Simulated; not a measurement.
# Bi2O4BrEr, PBE: a self-consistent calculation at fixed positions

Program: an electronic-structure code (development build), plane waves with its own PAW datasets. The cell matches entry 1526525 of the Crystallography Open Database, at 1.020 times its volume per atom.

## Input

Lengths are in Å, energies in eV and positions fractional. Keys for the starting density, mixing and convergence are left out.

```yaml
crystal:
  lattice:
    - [3.885433, 0.0, 0.0]
    - [0.0, 3.885433, 0.0]
    - [0.0, 0.0, 9.202713]
  atoms:
    - { symbol: Bi, position: [0.5, 0.5, 0.7285] }
    - { symbol: Bi, position: [0.5, 0.5, 0.2715] }
    - { symbol: O, position: [0.5, 0.0, 0.85] }
    - { symbol: O, position: [0.0, 0.5, 0.85] }
    - { symbol: O, position: [0.5, 0.0, 0.15] }
    - { symbol: O, position: [0.0, 0.5, 0.15] }
    - { symbol: Br, position: [0.0, 0.0, 0.5] }
    - { symbol: Er, position: [0.0, 0.0, 0.0] }
kpoints:
  mp_grid: { grid: [5, 5, 2], shift: [0.0, 0.0, 0.5] }
magnetization:
  spin_polarized: false
scf:
  occupations: { method: fermi_dirac }
  lower_state_search: "off"
hamiltonian:
  pseudopotentials: { kind: paw }
  xc: pbe
basis:
  ecutwfc: 420
```

## Result

- Free energy: -41936.6109 eV per cell, -5242.0764 eV per atom (its zero depends on the PAW datasets)
- Energy extrapolated to zero smearing: -41936.3153 eV per cell
- Valence electrons: 83
- k-points at the start of the run: 6
- Spin: not polarised

Electrons near each atom are the smooth valence density's integral over a sphere (radii in Å: Bi 1.40, O 0.95, Br 1.40, Er 1.40). The spheres may overlap, only waves up to 11 Å⁻¹ are summed, and the values aren't ionic charges.

| Atom | Electrons |
|---|---|
| Bi 1 | 12.73 |
| Bi 2 | 12.73 |
| O 3 | 5.68 |
| O 4 | 5.68 |
| O 5 | 5.68 |
| O 6 | 5.68 |
| Br 7 | 6.07 |
| Er 8 | 19.98 |

Long-wave Fourier components of the smooth valence density, as its integral over the cell times exp(-iG·r), in electrons:

| h k l | d, Å | Re | Im |
|---|---|---|---|
| 0 0 1 | 9.203 | 24.4 | 0.00 |
| 0 0 2 | 4.601 | -4.94 | 0.00 |
| 0 1 0 | 3.885 | 1.37 | 0.00 |
| 1 0 0 | 3.885 | 1.37 | 0.00 |
| 0 1 1 | 3.579 | 14.9 | 0.00 |
| 0 1 -1 | 3.579 | 14.9 | 0.00 |
| 1 0 1 | 3.579 | 14.9 | 0.00 |
| 1 0 -1 | 3.579 | 14.9 | 0.00 |
| 0 0 3 | 3.068 | 0.64 | 0.00 |
| 0 1 2 | 2.969 | 32.1 | 0.00 |
| 0 1 -2 | 2.969 | 32.1 | 0.00 |
| 1 0 2 | 2.969 | 32.1 | 0.00 |
| 1 0 -2 | 2.969 | 32.1 | 0.00 |
| 1 1 0 | 2.747 | 13.2 | 0.00 |

This state isn't known to be the ground state.
